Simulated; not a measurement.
# CH4, B3LYP: a self-consistent calculation at fixed positions

Program: an electronic-structure code (development build), plane waves with its own PAW datasets. The system is an isolated atom, molecule or cluster in a periodic box.

## Input

Lengths are in Å, energies in eV and positions fractional. Keys for the starting density, mixing and convergence are left out.

```yaml
crystal:
  lattice:
    - [10.881649, 0.0, 0.0]
    - [0.0, 11.102992, 0.0]
    - [0.0, 0.0, 10.620035]
  atoms:
    - { symbol: C, position: [0.51719664, 0.511012079, 0.480642879], spin: 1.0 }
    - { symbol: H, position: [0.507673175, 0.427166967, 0.434495385] }
    - { symbol: H, position: [0.573716918, 0.572833033, 0.428720566] }
    - { symbol: H, position: [0.558471394, 0.495753042, 0.571279434] }
    - { symbol: H, position: [0.426283082, 0.548625153, 0.492251684] }
kpoints:
  mp_grid: { grid: [1, 1, 1], shift: [0, 0, 0] }
magnetization:
  spin_polarized: true
scf:
  occupations: { method: fermi_dirac, width: 0.0145 }
hamiltonian:
  pseudopotentials: { kind: paw }
  xc: b3lyp
basis:
  ecutwfc: 420
total_charge: 1
```

## Result

- Free energy: -305.5510 eV per cell, -61.1102 eV per atom (its zero depends on the PAW datasets)
- Valence electrons: 7
- k-points at the start of the run: 1
- Spin: collinear
- Total spin moment of the cell: about 1.0 μB

Electrons near each atom are the smooth valence density's integral over a sphere (radii in Å: C 1.06, H 0.66). The spheres may overlap, only waves up to 11 Å⁻¹ are summed, and the values aren't ionic charges. The spin moments are the program's own, from other spheres that don't overlap.

| Atom | Electrons | Spin moment, μB |
|---|---|---|
| C 1 | 4.46 | 0.11 |
| H 2 | 0.82 | 0.07 |
| H 3 | 0.80 | 0.07 |
| H 4 | 0.80 | 0.07 |
| H 5 | 0.78 | 0.08 |

Long-wave Fourier components of the smooth valence density, as its integral over the cell times exp(-iG·r), in electrons:

| h k l | d, Å | Re | Im |
|---|---|---|---|
| 0 1 0 | 11.103 | -6.58 | 0.46 |
| 1 0 0 | 10.882 | -6.55 | 0.71 |
| 0 0 1 | 10.620 | -6.55 | -0.79 |
| 1 1 0 | 7.772 | 6.11 | -1.07 |
| 1 -1 0 | 7.772 | 6.22 | -0.27 |
| 0 1 1 | 7.675 | 6.24 | 0.27 |
| 0 1 -1 | 7.675 | 6.09 | -1.15 |
| 1 0 1 | 7.600 | 6.18 | 0.11 |
| 1 0 -1 | 7.600 | 6.09 | -1.39 |
| 1 1 1 | 6.272 | -5.82 | 0.35 |
| 1 1 -1 | 6.272 | -5.64 | 1.61 |
| 1 -1 1 | 6.272 | -5.80 | -0.50 |
| 1 -1 -1 | 6.272 | -5.85 | 0.94 |
| 0 2 0 | 5.551 | 5.47 | -0.81 |

This state isn't known to be the ground state.
